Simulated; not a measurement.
# InLi2AuSb2Cd2Ag2, LDA: a self-consistent calculation at fixed positions

Program: an electronic-structure code (development build), plane waves with its own PAW datasets. The cell is a stack of two films. It was generated, and needn't be a real material.

## Input

Lengths are in Å, energies in eV and positions fractional. Keys for the starting density, mixing and convergence are left out.

```yaml
crystal:
  lattice:
    - [4.492775, -0.004302, 0.028145]
    - [2.242662, 3.93875, -0.039151]
    - [0.072621, -0.158574, 11.664906]
  atoms:
    - { symbol: In, position: [0.169278, 0.959826, 0.042756] }
    - { symbol: Li, position: [0.501102, 0.287963, 0.115784] }
    - { symbol: Au, position: [0.181002, 0.960806, 0.287355] }
    - { symbol: Li, position: [0.833873, 0.636233, 0.204358] }
    - { symbol: Sb, position: [0.675655, 0.815803, 0.429708] }
    - { symbol: Sb, position: [0.011799, 0.163983, 0.737697] }
    - { symbol: Cd, position: [0.362014, 0.475276, 0.581109] }
    - { symbol: Cd, position: [0.67909, 0.826481, 0.884447] }
    - { symbol: Ag, position: [0.015668, 0.157914, 0.506758] }
    - { symbol: Ag, position: [0.35287, 0.486865, 0.809697] }
kpoints:
  mp_grid: { grid: [5, 5, 2], shift: [0.0, 0.5, 0.5] }
magnetization:
  spin_polarized: false
scf:
  occupations: { method: gaussian, width: 0.1191 }
  lower_state_search: "off"
hamiltonian:
  pseudopotentials: { kind: paw }
  xc: lda
basis:
  ecutwfc: 420
```

## Result

- Free energy: -62549.3303 eV per cell, -6254.9330 eV per atom (its zero depends on the PAW datasets)
- Energy extrapolated to zero smearing: -62549.3195 eV per cell
- Valence electrons: 146
- k-points at the start of the run: 25
- Spin: not polarised

Electrons near each atom are the smooth valence density's integral over a sphere (radii in Å: In 1.40, Li 1.40, Au 1.40, Sb 1.40, Cd 1.40, Ag 1.40). The spheres may overlap, only waves up to 11 Å⁻¹ are summed, and the values aren't ionic charges.

| Atom | Electrons |
|---|---|
| In 1 | 11.52 |
| Li 2 | 2.64 |
| Au 3 | 17.90 |
| Li 4 | 2.73 |
| Sb 5 | 13.22 |
| Sb 6 | 13.22 |
| Cd 7 | 18.86 |
| Cd 8 | 18.86 |
| Ag 9 | 18.38 |
| Ag 10 | 18.30 |

Long-wave Fourier components of the smooth valence density, as its integral over the cell times exp(-iG·r), in electrons:

| h k l | d, Å | Re | Im |
|---|---|---|---|
| 0 0 1 | 11.661 | -17.5 | 22.6 |
| 0 0 2 | 5.830 | 4.22 | 18.5 |
| 0 1 0 | 3.940 | 15.8 | 3.78 |
| 1 0 0 | 3.905 | 4.21 | -21.3 |
| 1 1 0 | 3.900 | 15.0 | -12.9 |
| 0 0 3 | 3.887 | -24.7 | 7.00 |
| 0 1 -1 | 3.764 | -5.23 | 42.2 |
| 1 0 1 | 3.731 | -9.21 | -5.52 |
| 0 1 1 | 3.702 | 16.3 | -9.56 |
| 1 1 -1 | 3.701 | 10.2 | 3.21 |
| 1 1 1 | 3.696 | -28.9 | 6.97 |
| 1 0 -1 | 3.677 | -8.28 | 15.8 |
| 0 1 -2 | 3.306 | 29.1 | -12.5 |
| 1 0 2 | 3.282 | -19.9 | 3.24 |

This state isn't known to be the ground state.
